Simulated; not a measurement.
# Se4Pd2Ge, a composed functional: a self-consistent calculation at fixed positions

Program: an electronic-structure code (development build), plane waves with its own PAW datasets. The cell is a known structure type with other elements put in, at an estimated volume. It was generated, and needn't be a real material.

## Input

Lengths are in Å, energies in eV and positions fractional. Keys for the starting density, mixing and convergence are left out.

```yaml
crystal:
  lattice:
    - [3.832728, 0.0, 0.0]
    - [-1.916364, 3.319241, 0.0]
    - [-1.916364, 1.106414, 11.701167]
  atoms:
    - { symbol: Se, position: [0.289, 0.711, 0.867] }
    - { symbol: Se, position: [0.711, 0.289, 0.133] }
    - { symbol: Pd, position: [0.425, 0.575, 0.275] }
    - { symbol: Pd, position: [0.575, 0.425, 0.725] }
    - { symbol: Ge, position: [0.0, 0.0, 0.0] }
    - { symbol: Se, position: [0.136, 0.864, 0.408] }
    - { symbol: Se, position: [0.864, 0.136, 0.592] }
kpoints:
  mp_grid: { grid: [4, 4, 1], shift: [0, 0, 0] }
magnetization:
  spin_polarized: false
scf:
  occupations: { method: fermi_dirac }
hamiltonian:
  pseudopotentials: { kind: paw }
  xc: { exchange: pbe, correlation: pbe, exx: { coeff: 0.207 } }
basis:
  ecutwfc: 420
```

## Result

The hybrid ran on the mesh above. Its free energy and density were then corrected to a 5×5×2 mesh, by adding the change that a PBE run showed between the two meshes.

- Free energy: -40125.6983 eV per cell, -5732.2426 eV per atom (its zero depends on the PAW datasets)
- Valence electrons: 114
- k-points at the start of the run: 7
- Spin: not polarised

Electrons near each atom are the smooth valence density's integral over a sphere (radii in Å: Se 1.40, Pd 1.40, Ge 1.40). The spheres may overlap, only waves up to 11 Å⁻¹ are summed, and the values aren't ionic charges.

| Atom | Electrons |
|---|---|
| Se 1 | 15.00 |
| Se 2 | 15.00 |
| Pd 3 | 17.11 |
| Pd 4 | 17.11 |
| Ge 5 | 12.69 |
| Se 6 | 14.74 |
| Se 7 | 14.74 |

Long-wave Fourier components of the smooth valence density, as its integral over the cell times exp(-iG·r), in electrons:

| h k l | d, Å | Re | Im |
|---|---|---|---|
| 0 0 1 | 11.701 | 2.88 | 0.00 |
| 0 0 2 | 5.851 | -9.27 | 0.00 |
| 0 0 3 | 3.900 | 7.34 | 0.00 |
| 0 1 0 | 3.304 | -2.74 | 0.00 |
| 1 0 0 | 3.304 | -2.74 | 0.00 |
| 1 -1 -1 | 3.304 | -2.74 | 0.00 |
| 0 1 1 | 3.261 | 1.31 | 0.00 |
| 1 0 -1 | 3.261 | 1.31 | 0.00 |
| 1 -1 0 | 3.261 | 1.31 | 0.00 |
| 1 0 1 | 3.105 | -6.48 | 0.00 |
| 1 -1 -2 | 3.105 | -6.48 | 0.00 |
| 0 1 -1 | 3.105 | -6.48 | 0.00 |
| 0 1 2 | 3.001 | -3.58 | 0.00 |
| 1 0 -2 | 3.001 | -3.58 | 0.00 |

This state isn't known to be the ground state.
